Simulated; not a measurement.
# Ba2B2S6Mg, PBE: a self-consistent calculation at fixed positions

Program: an electronic-structure code (development build), plane waves with its own PAW datasets. The cell is a known structure type with other elements put in, then strained and with its atoms displaced. It was generated, and needn't be a real material.

## Input

Lengths are in Å, energies in eV and positions fractional. Keys for the starting density, mixing and convergence are left out.

```yaml
crystal:
  lattice:
    - [3.133362, 5.413031, -0.065169]
    - [-3.083898, 5.384473, -0.072279]
    - [-0.00916, -3.680955, 6.329815]
  atoms:
    - { symbol: Ba, position: [0.219515, 0.22993, 0.679211] }
    - { symbol: Ba, position: [0.780097, 0.765831, 0.318935] }
    - { symbol: B, position: [0.404921, 0.402473, 0.222035] }
    - { symbol: B, position: [0.583045, 0.591214, 0.770401] }
    - { symbol: S, position: [0.261803, 0.699702, 0.238247] }
    - { symbol: S, position: [0.257552, 0.263046, 0.221362] }
    - { symbol: S, position: [0.717749, 0.251877, 0.229188] }
    - { symbol: S, position: [0.749893, 0.293237, 0.783451] }
    - { symbol: S, position: [0.291996, 0.747452, 0.762576] }
    - { symbol: S, position: [0.734601, 0.738569, 0.76661] }
    - { symbol: Mg, position: [0.992804, 0.999613, 0.99629] }
kpoints:
  mp_grid: { grid: [4, 4, 3], shift: [0.0, 0.5, 0.0] }
magnetization:
  spin_polarized: false
scf:
  occupations: { method: fermi_dirac }
  lower_state_search: "off"
hamiltonian:
  pseudopotentials: { kind: paw }
  xc: pbe
basis:
  ecutwfc: 420
```

## Result

- Free energy: -19554.9070 eV per cell, -1777.7188 eV per atom (its zero depends on the PAW datasets)
- Energy extrapolated to zero smearing: -19554.9063 eV per cell
- Valence electrons: 72
- k-points at the start of the run: 24
- Spin: not polarised

Electrons near each atom are the smooth valence density's integral over a sphere (radii in Å: Ba 1.40, B 1.15, S 1.32, Mg 1.40). The spheres may overlap, only waves up to 11 Å⁻¹ are summed, and the values aren't ionic charges.

| Atom | Electrons |
|---|---|
| Ba 1 | 7.38 |
| Ba 2 | 7.38 |
| B 3 | 4.53 |
| B 4 | 4.46 |
| S 5 | 5.90 |
| S 6 | 5.95 |
| S 7 | 5.78 |
| S 8 | 5.84 |
| S 9 | 5.91 |
| S 10 | 5.85 |
| Mg 11 | 9.26 |

Long-wave Fourier components of the smooth valence density, as its integral over the cell times exp(-iG·r), in electrons:

| h k l | d, Å | Re | Im |
|---|---|---|---|
| 0 0 1 | 6.282 | 7.23 | 0.16 |
| 1 1 -1 | 5.224 | 1.72 | 0.19 |
| 1 0 0 | 5.184 | 4.03 | 0.35 |
| 0 1 0 | 5.141 | 2.74 | -0.09 |
| 1 0 -1 | 4.713 | 6.69 | 0.92 |
| 0 1 -1 | 4.693 | 7.20 | -1.64 |
| 1 1 0 | 4.632 | 6.74 | -0.20 |
| 1 1 -2 | 3.596 | 5.58 | -0.66 |
| 1 0 1 | 3.534 | 5.54 | 0.69 |
| 0 1 1 | 3.515 | 5.54 | -0.45 |
| 0 0 2 | 3.141 | -17.3 | 0.18 |
| 2 1 -1 | 3.127 | 12.0 | 1.37 |
| 1 -1 0 | 3.108 | 11.7 | 0.99 |
| 1 0 -2 | 3.108 | 18.7 | 0.03 |

This state isn't known to be the ground state.
